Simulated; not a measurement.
# Sn2CuS4, a composed functional: a self-consistent calculation at fixed positions

Program: an electronic-structure code (development build), plane waves with its own PAW datasets. The cell is disordered. It was generated, and needn't be a real material.

## Input

Lengths are in Å, energies in eV and positions fractional. Keys for the starting density, mixing and convergence are left out.

```yaml
crystal:
  lattice:
    - [5.787155, -0.214155, 0.421014]
    - [-0.037507, 5.515864, 0.06539]
    - [-0.164903, 0.473244, 5.089615]
  atoms:
    - { symbol: Sn, position: [0.275476, 0.462775, 0.849814] }
    - { symbol: Sn, position: [0.759635, 0.931616, 0.081756] }
    - { symbol: Cu, position: [0.13737, 0.172706, 0.390474] }
    - { symbol: S, position: [0.586137, 0.090099, 0.577393] }
    - { symbol: S, position: [0.747067, 0.423037, 0.196317] }
    - { symbol: S, position: [0.323306, 0.71087, 0.318686] }
    - { symbol: S, position: [0.842857, 0.675296, 0.617217] }
kpoints:
  mp_grid: { grid: [3, 4, 4], shift: [0.5, 0.5, 0.5] }
magnetization:
  spin_polarized: false
scf:
  occupations: { method: fermi_dirac }
  lower_state_search: "off"
hamiltonian:
  pseudopotentials: { kind: paw }
  xc: { exchange: r2scan, correlation: pbe }
basis:
  ecutwfc: 500
```

## Result

- Free energy: -22326.7410 eV per cell, -3189.5344 eV per atom (its zero depends on the PAW datasets)
- Energy extrapolated to zero smearing: -22326.6720 eV per cell
- Valence electrons: 71
- k-points at the start of the run: 24
- Spin: not polarised

Electrons near each atom are the smooth valence density's integral over a sphere (radii in Å: Sn 1.40, Cu 1.40, S 1.32). The spheres may overlap, only waves up to 11 Å⁻¹ are summed, and the values aren't ionic charges.

| Atom | Electrons |
|---|---|
| Sn 1 | 11.88 |
| Sn 2 | 11.95 |
| Cu 3 | 17.96 |
| S 4 | 5.10 |
| S 5 | 5.08 |
| S 6 | 5.13 |
| S 7 | 5.08 |

Long-wave Fourier components of the smooth valence density, as its integral over the cell times exp(-iG·r), in electrons:

| h k l | d, Å | Re | Im |
|---|---|---|---|
| 1 0 0 | 5.796 | 6.50 | -6.14 |
| 0 1 0 | 5.480 | 3.88 | -9.10 |
| 0 0 1 | 5.082 | -4.77 | -10.6 |
| 1 -1 0 | 4.079 | 17.7 | 17.2 |
| 0 1 1 | 3.941 | -10.6 | -2.22 |
| 1 0 1 | 3.902 | -4.25 | 4.20 |
| 1 1 0 | 3.892 | -10.0 | 3.62 |
| 1 0 -1 | 3.745 | -8.50 | 17.4 |
| 0 1 -1 | 3.543 | -0.82 | 22.3 |
| 1 -1 -1 | 3.261 | -4.42 | 14.8 |
| 1 1 1 | 3.256 | -12.5 | 17.6 |
| 1 -1 1 | 3.106 | -3.43 | 2.82 |
| 1 1 -1 | 2.946 | 18.6 | 20.1 |
| 2 0 0 | 2.898 | -21.2 | -8.77 |

This state isn't known to be the ground state.
